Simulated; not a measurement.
# W2O4, r2SCAN +U: a self-consistent calculation at fixed positions

Program: an electronic-structure code (development build), plane waves with its own PAW datasets. The cell is a known structure type with other elements put in, at an estimated volume. It was generated, and needn't be a real material.

## Input

Lengths are in Å, energies in eV and positions fractional. Keys for the starting density, mixing and convergence are left out.

```yaml
crystal:
  lattice:
    - [4.77918879, 0.0, 0.0]
    - [0.0, 4.77918879, 0.0]
    - [0.0, 0.0, 3.14160776]
  atoms:
    - { symbol: W, position: [0.0, 0.0, 0.0], spin: 2.0 }
    - { symbol: W, position: [0.5, 0.5, 0.5], spin: -2.0 }
    - { symbol: O, position: [0.304, 0.304, 0.0] }
    - { symbol: O, position: [0.696, 0.696, 0.0] }
    - { symbol: O, position: [0.804, 0.196, 0.5] }
    - { symbol: O, position: [0.196, 0.804, 0.5] }
kpoints:
  mp_grid: { grid: [4, 4, 6], shift: [0.0, 0.0, 0.5] }
magnetization:
  spin_polarized: true
scf:
  occupations: { method: fermi_dirac, width: 0.0173 }
hamiltonian:
  pseudopotentials: { kind: paw }
  xc: r2scan
  hubbard:
    projectors: all-electron-ortho-atomic
    sites: [{ species: W, l: d, u_eff: 1.79 }]
basis:
  ecutwfc: 500
```

## Result

- Free energy: -23066.4969 eV per cell, -3844.4161 eV per atom (its zero depends on the PAW datasets)
- Energy extrapolated to zero smearing: -23066.4960 eV per cell
- Valence electrons: 52
- k-points at the start of the run: 21
- Spin: collinear
- Total spin moment of the cell: about -4.0 μB

Electrons near each atom are the smooth valence density's integral over a sphere (radii in Å: W 1.40, O 0.95). The spheres may overlap, only waves up to 11 Å⁻¹ are summed, and the values aren't ionic charges. The spin moments are the program's own, from other spheres that don't overlap.

| Atom | Electrons | Spin moment, μB |
|---|---|---|
| W 1 | 12.65 | -1.08 |
| W 2 | 12.65 | -1.08 |
| O 3 | 5.82 | 0.01 |
| O 4 | 5.82 | 0.01 |
| O 5 | 5.82 | 0.01 |
| O 6 | 5.82 | 0.01 |

Long-wave Fourier components of the smooth valence density, as its integral over the cell times exp(-iG·r), in electrons:

| h k l | d, Å | Re | Im |
|---|---|---|---|
| 1 1 0 | 3.379 | 18.3 | 0.00 |
| 1 -1 0 | 3.379 | 18.3 | 0.00 |
| 0 1 1 | 2.625 | 6.86 | 0.00 |
| 0 1 -1 | 2.625 | 6.86 | 0.00 |
| 1 0 1 | 2.625 | 6.86 | 0.00 |
| 1 0 -1 | 2.625 | 6.86 | 0.00 |
| 0 2 0 | 2.390 | -0.72 | 0.00 |
| 2 0 0 | 2.390 | -0.72 | 0.00 |
| 1 1 1 | 2.301 | -12.8 | 0.00 |
| 1 1 -1 | 2.301 | -12.8 | 0.00 |
| 1 -1 1 | 2.301 | 12.8 | 0.00 |
| 1 -1 -1 | 2.301 | 12.8 | 0.00 |
| 1 2 0 | 2.137 | 7.92 | 0.00 |
| 1 -2 0 | 2.137 | -7.92 | 0.00 |

This state isn't known to be the ground state.
